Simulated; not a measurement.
# Ho3H6, r2SCAN: a self-consistent calculation at fixed positions

Program: an electronic-structure code (development build), plane waves with its own PAW datasets. The cell is a slab in vacuum. It was generated, and needn't be a real material.

## Input

Lengths are in Å, energies in eV and positions fractional. Keys for the starting density, mixing and convergence are left out.

```yaml
crystal:
  lattice:
    - [3.686634, 0.0, 0.0]
    - [-1.938541, -3.126725, 0.0]
    - [0.0, 0.0, 24.89812035]
  atoms:
    - { symbol: Ho, position: [0.15002, 0.849511, 0.37739532] }
    - { symbol: Ho, position: [0.493315, 0.460669, 0.50363788] }
    - { symbol: Ho, position: [0.908923, 0.127282, 0.62254266] }
    - { symbol: H, position: [0.502132, 0.446036, 0.40674478] }
    - { symbol: H, position: [0.872824, 0.147321, 0.52620535] }
    - { symbol: H, position: [0.281988, 0.82714, 0.65860877] }
    - { symbol: H, position: [0.846702, 0.196215, 0.34139123] }
    - { symbol: H, position: [0.194797, 0.816471, 0.46486807] }
    - { symbol: H, position: [0.526206, 0.431539, 0.59293184] }
kpoints:
  mp_grid: { grid: [6, 6, 1], shift: [0.0, 0.0, 0.0] }
magnetization:
  spin_polarized: false
scf:
  occupations: { method: fermi_dirac }
  lower_state_search: "off"
hamiltonian:
  pseudopotentials: { kind: paw }
  xc: r2scan
efield:
  axis: 3
  dipole_correction: true
  amplitude: -0.26
basis:
  ecutwfc: 500
```

## Result

- Free energy: -34084.7815 eV per cell, -3787.1979 eV per atom (its zero depends on the PAW datasets)
- Energy extrapolated to zero smearing: -34084.2026 eV per cell
- Valence electrons: 69
- k-points at the start of the run: 20
- Spin: not polarised

Electrons near each atom are the smooth valence density's integral over a sphere (radii in Å: Ho 1.40, H 0.66). The spheres may overlap, only waves up to 11 Å⁻¹ are summed, and the values aren't ionic charges.

| Atom | Electrons |
|---|---|
| Ho 1 | 18.94 |
| Ho 2 | 18.95 |
| Ho 3 | 18.92 |
| H 4 | 0.72 |
| H 5 | 0.72 |
| H 6 | 0.68 |
| H 7 | 0.68 |
| H 8 | 0.70 |
| H 9 | 0.72 |

Long-wave Fourier components of the smooth valence density, as the integral over the cell of the density times exp(-iG·r), in electrons:

| h k l | d, Å | Re | Im |
|---|---|---|---|
| 0 0 1 | 24.898 | -55.4 | 0.45 |
| 0 0 2 | 12.449 | 23.4 | -0.85 |
| 0 0 3 | 8.299 | 7.43 | 1.21 |
| 0 0 4 | 6.224 | -19.8 | -1.57 |
| 0 0 5 | 4.980 | 9.51 | 1.89 |
| 0 0 6 | 4.150 | 13.7 | -2.15 |
| 0 0 7 | 3.557 | -34.4 | 2.32 |
| 1 -1 0 | 3.218 | 11.6 | -2.53 |
| 1 -1 1 | 3.191 | -30.7 | 7.80 |
| 1 -1 -1 | 3.191 | 5.80 | -2.37 |
| 1 0 0 | 3.133 | 5.51 | -4.52 |
| 0 1 0 | 3.127 | 4.33 | -2.65 |
| 1 -1 2 | 3.115 | 40.2 | -10.6 |
| 1 -1 -2 | 3.115 | -12.2 | 4.48 |

This state isn't known to be the ground state. Spin polarisation was switched off, and a magnetic state may lie much lower.
